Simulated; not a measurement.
# Ag2ErIn, PBE: a self-consistent calculation at fixed positions

Program: an electronic-structure code (development build), plane waves with its own PAW datasets. The cell is strained, with displaced atoms. It was generated, and needn't be a real material.

## Input

Lengths are in Å, energies in eV and positions fractional. Keys for the starting density, mixing and convergence are left out.

```yaml
crystal:
  lattice:
    - [-0.072414, 3.368968, 3.3705]
    - [3.437394, -0.043003, 3.341089]
    - [3.462105, 3.364268, -0.067714]
  atoms:
    - { symbol: Ag, position: [0.261396, 0.22405, 0.296993] }
    - { symbol: Ag, position: [0.770332, 0.802229, 0.758079] }
    - { symbol: Er, position: [0.973982, 0.00656, 0.019643] }
    - { symbol: In, position: [0.473199, 0.55307, 0.437481] }
kpoints:
  mp_grid: { grid: [5, 5, 5], shift: [0.5, 0.0, 0.0] }
magnetization:
  spin_polarized: true
scf:
  occupations: { method: gaussian, width: 0.0527 }
hamiltonian:
  pseudopotentials: { kind: paw }
  xc: pbe
basis:
  ecutwfc: 420
```

## Result

- Free energy: -32866.6321 eV per cell, -8216.6580 eV per atom (its zero depends on the PAW datasets)
- Energy extrapolated to zero smearing: -32866.6241 eV per cell
- Valence electrons: 73
- k-points at the start of the run: 63
- Spin: collinear
- Total spin moment of the cell: about 2.6 μB

Electrons near each atom are the smooth valence density's integral over a sphere (radii in Å: Ag 1.40, Er 1.40, In 1.40). The spheres may overlap, only waves up to 11 Å⁻¹ are summed, and the values aren't ionic charges. The spin moments are the program's own, from other spheres that don't overlap.

| Atom | Electrons | Spin moment, μB |
|---|---|---|
| Ag 1 | 18.24 | 0.00 |
| Ag 2 | 18.23 | 0.00 |
| Er 3 | 20.05 | 2.57 |
| In 4 | 11.62 | 0.00 |

Long-wave Fourier components of the smooth valence density, as its integral over the cell times exp(-iG·r), in electrons:

| h k l | d, Å | Re | Im |
|---|---|---|---|
| 1 0 0 | 3.989 | 8.30 | 1.11 |
| 0 0 1 | 3.983 | 4.56 | -5.03 |
| 0 1 0 | 3.945 | 15.2 | 1.75 |
| 1 1 1 | 3.879 | 3.57 | -0.53 |
| 0 1 1 | 3.485 | -2.60 | 4.91 |
| 1 1 0 | 3.389 | -2.23 | 5.33 |
| 1 0 1 | 3.388 | -3.63 | 12.4 |
| 1 0 -1 | 2.465 | 39.0 | 3.70 |
| 1 -1 0 | 2.446 | 38.1 | 5.11 |
| 1 1 2 | 2.412 | 35.0 | -8.53 |
| 0 1 -1 | 2.410 | 36.0 | -1.21 |
| 1 2 1 | 2.396 | 35.4 | -9.24 |
| 2 1 1 | 2.382 | 35.6 | -4.66 |
| 1 -1 -1 | 2.113 | 6.94 | 3.20 |

This state isn't known to be the ground state. An open f shell has many self-consistent states, and a run often ends in a higher one.
